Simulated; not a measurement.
# RbRe, HSE06: a self-consistent calculation at fixed positions

Program: an electronic-structure code (development build), plane waves with its own PAW datasets. The cell is a known structure type with other elements put in, at an estimated volume. It was generated, and needn't be a real material.

## Input

Lengths are in Å, energies in eV and positions fractional. Keys for the starting density, mixing and convergence are left out.

```yaml
crystal:
  lattice:
    - [0.0, 3.14049, 3.14049]
    - [3.14049, 0.0, 3.14049]
    - [3.14049, 3.14049, 0.0]
  atoms:
    - { symbol: Rb, position: [0.0, 0.0, 0.0] }
    - { symbol: Re, position: [0.5, 0.5, 0.5] }
kpoints:
  mp_grid: { grid: [3, 3, 3], shift: [0, 0, 0] }
magnetization:
  spin_polarized: false
scf:
  occupations: { method: fermi_dirac }
hamiltonian:
  pseudopotentials: { kind: paw }
  xc: hse06
basis:
  ecutwfc: 420
```

## Result

The hybrid ran on the mesh above. Its free energy and density were then corrected to a 5×5×5 mesh, by adding the change that a PBE run showed between the two meshes.

- Free energy: -14130.1136 eV per cell, -7065.0568 eV per atom (its zero depends on the PAW datasets)
- Valence electrons: 24
- k-points at the start of the run: 4
- Spin: not polarised

Electrons near each atom are the smooth valence density's integral over a sphere (radii in Å: Rb 1.40, Re 1.40). The spheres may overlap, only waves up to 11 Å⁻¹ are summed, and the values aren't ionic charges.

| Atom | Electrons |
|---|---|
| Rb 1 | 7.56 |
| Re 2 | 13.21 |

Long-wave Fourier components of the smooth valence density, as its integral over the cell times exp(-iG·r), in electrons:

| h k l | d, Å | Re | Im |
|---|---|---|---|
| 0 0 1 | 3.626 | -4.70 | 0.00 |
| 0 1 0 | 3.626 | -4.70 | 0.00 |
| 1 0 0 | 3.626 | -4.70 | 0.00 |
| 1 1 1 | 3.626 | -4.70 | 0.00 |
| 0 1 1 | 3.140 | 12.8 | 0.00 |
| 1 0 1 | 3.140 | 12.8 | 0.00 |
| 1 1 0 | 3.140 | 12.8 | 0.00 |
| 0 1 -1 | 2.221 | 8.05 | 0.00 |
| 1 0 -1 | 2.221 | 8.05 | 0.00 |
| 1 1 2 | 2.221 | 8.05 | 0.00 |
| 1 -1 0 | 2.221 | 8.05 | 0.00 |
| 1 2 1 | 2.221 | 8.05 | 0.00 |
| 2 1 1 | 2.221 | 8.05 | 0.00 |
| 0 1 2 | 1.894 | -2.54 | 0.00 |

This state isn't known to be the ground state.
